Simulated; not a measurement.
# Si9K3, a composed functional: a self-consistent calculation at fixed positions

Program: an electronic-structure code (development build), plane waves with its own PAW datasets. The cell is disordered. It was generated, and needn't be a real material.

## Input

Lengths are in Å, energies in eV and positions fractional. Keys for the starting density, mixing and convergence are left out.

```yaml
crystal:
  lattice:
    - [7.594949, 1.650626, -1.394478]
    - [1.115678, 6.169009, -0.486092]
    - [0.387844, 0.790638, 6.118184]
  atoms:
    - { symbol: Si, position: [0.271016, 0.53402, 0.648081] }
    - { symbol: Si, position: [0.249939, 0.176199, 0.823833] }
    - { symbol: Si, position: [0.063451, 0.994239, 0.618476] }
    - { symbol: Si, position: [0.048369, 0.408205, 0.250348] }
    - { symbol: Si, position: [0.300813, 0.459623, 0.074719] }
    - { symbol: Si, position: [0.504445, 0.497094, 0.392094] }
    - { symbol: Si, position: [0.851405, 0.424953, 0.54525] }
    - { symbol: Si, position: [0.999607, 0.571355, 0.842632] }
    - { symbol: K, position: [0.642608, 0.525236, 0.950279] }
    - { symbol: K, position: [0.668899, 0.025288, 0.657541] }
    - { symbol: K, position: [0.015877, 0.954787, 0.12246] }
    - { symbol: Si, position: [0.380134, 0.926503, 0.365769] }
kpoints:
  mp_grid: { grid: [3, 3, 3], shift: [0.0, 0.5, 0.0] }
magnetization:
  spin_polarized: false
scf:
  occupations: { method: fermi_dirac }
  lower_state_search: "off"
hamiltonian:
  pseudopotentials: { kind: paw }
  xc: { exchange: { pbe: 0.7, slater: 0.3 }, correlation: pbesol }
basis:
  ecutwfc: 420
```

## Result

- Free energy: -10192.4618 eV per cell, -849.3718 eV per atom (its zero depends on the PAW datasets)
- Energy extrapolated to zero smearing: -10192.3791 eV per cell
- Valence electrons: 63
- k-points at the start of the run: 14
- Spin: not polarised

Electrons near each atom are the smooth valence density's integral over a sphere (radii in Å: Si 1.40, K 1.40). The spheres may overlap, only waves up to 11 Å⁻¹ are summed, and the values aren't ionic charges.

| Atom | Electrons |
|---|---|
| Si 1 | 3.25 |
| Si 2 | 3.22 |
| Si 3 | 3.13 |
| Si 4 | 3.14 |
| Si 5 | 3.32 |
| Si 6 | 3.28 |
| Si 7 | 3.21 |
| Si 8 | 3.42 |
| K 9 | 7.93 |
| K 10 | 7.93 |
| K 11 | 7.95 |
| Si 12 | 2.93 |

Long-wave Fourier components of the smooth valence density, as its integral over the cell times exp(-iG·r), in electrons:

| h k l | d, Å | Re | Im |
|---|---|---|---|
| 1 0 0 | 7.220 | 3.27 | 0.90 |
| 0 0 1 | 6.125 | 2.88 | 5.33 |
| 0 1 0 | 5.761 | -2.18 | -0.86 |
| 1 1 0 | 5.752 | 5.67 | -0.01 |
| 1 0 -1 | 4.977 | 9.71 | 3.48 |
| 0 1 1 | 4.430 | -4.02 | 2.32 |
| 1 0 1 | 4.415 | -2.27 | -4.80 |
| 1 1 1 | 4.206 | 0.18 | -8.72 |
| 1 1 -1 | 4.180 | 8.34 | 2.25 |
| 0 1 -1 | 3.997 | -7.37 | 1.95 |
| 1 -1 0 | 3.824 | 6.20 | -0.86 |
| 2 1 0 | 3.815 | 3.49 | 1.58 |
| 2 0 0 | 3.610 | 2.50 | -9.24 |
| 1 -1 -1 | 3.455 | 12.5 | -2.59 |

This state isn't known to be the ground state.
